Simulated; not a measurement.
# SmAl2Si2, r2SCAN: a self-consistent calculation at fixed positions

Program: an electronic-structure code (development build), plane waves with its own PAW datasets. The cell is disordered. It was generated, and needn't be a real material.

## Input

Lengths are in Å, energies in eV and positions fractional. Keys for the starting density, mixing and convergence are left out.

```yaml
crystal:
  lattice:
    - [4.427812, -0.270517, 0.922621]
    - [-0.823446, 5.461536, 0.368815]
    - [0.376838, -0.032259, 4.625986]
  atoms:
    - { symbol: Sm, position: [0.575814, 0.537249, 0.056147] }
    - { symbol: Al, position: [0.829769, 0.143351, 0.677496] }
    - { symbol: Al, position: [0.030002, 0.056064, 0.126537] }
    - { symbol: Si, position: [0.396592, 0.833782, 0.593594] }
    - { symbol: Si, position: [0.979386, 0.588919, 0.443102] }
kpoints:
  mp_grid: { grid: [4, 4, 4], shift: [0.5, 0.0, 0.0] }
magnetization:
  spin_polarized: false
scf:
  occupations: { method: cold, width: 0.0644 }
hamiltonian:
  pseudopotentials: { kind: paw }
  xc: r2scan
basis:
  ecutwfc: 500
```

## Result

- Free energy: -10611.3507 eV per cell, -2122.2701 eV per atom (its zero depends on the PAW datasets)
- Energy extrapolated to zero smearing: -10611.3511 eV per cell
- Valence electrons: 30
- k-points at the start of the run: 32
- Spin: not polarised

Electrons near each atom are the smooth valence density's integral over a sphere (radii in Å: Sm 1.40, Al 1.40, Si 1.40). The spheres may overlap, only waves up to 11 Å⁻¹ are summed, and the values aren't ionic charges.

| Atom | Electrons |
|---|---|
| Sm 1 | 13.79 |
| Al 2 | 2.16 |
| Al 3 | 1.97 |
| Si 4 | 3.21 |
| Si 5 | 3.39 |

Long-wave Fourier components of the smooth valence density, as the integral over the cell of the density times exp(-iG·r), in electrons:

| h k l | d, Å | Re | Im |
|---|---|---|---|
| 0 1 0 | 5.402 | -10.6 | 4.76 |
| 0 0 1 | 4.426 | 7.28 | -3.28 |
| 1 0 0 | 4.246 | -7.69 | 5.16 |
| 1 -1 0 | 3.749 | 7.72 | -1.76 |
| 1 0 1 | 3.655 | -7.21 | 6.10 |
| 0 1 1 | 3.620 | -7.50 | 4.55 |
| 0 1 -1 | 3.256 | -8.45 | -3.30 |
| 1 -1 1 | 3.170 | 8.95 | -5.83 |
| 1 1 0 | 3.039 | 6.65 | -6.57 |
| 1 1 1 | 2.903 | 5.40 | -6.54 |
| 0 2 0 | 2.701 | 7.06 | -4.12 |
| 1 0 -1 | 2.690 | -7.67 | 1.75 |
| 1 -1 -1 | 2.627 | 8.92 | 1.35 |
| 1 -2 0 | 2.537 | -7.15 | 1.32 |

This state isn't known to be the ground state. Spin polarisation was switched off, and a magnetic state may lie much lower.
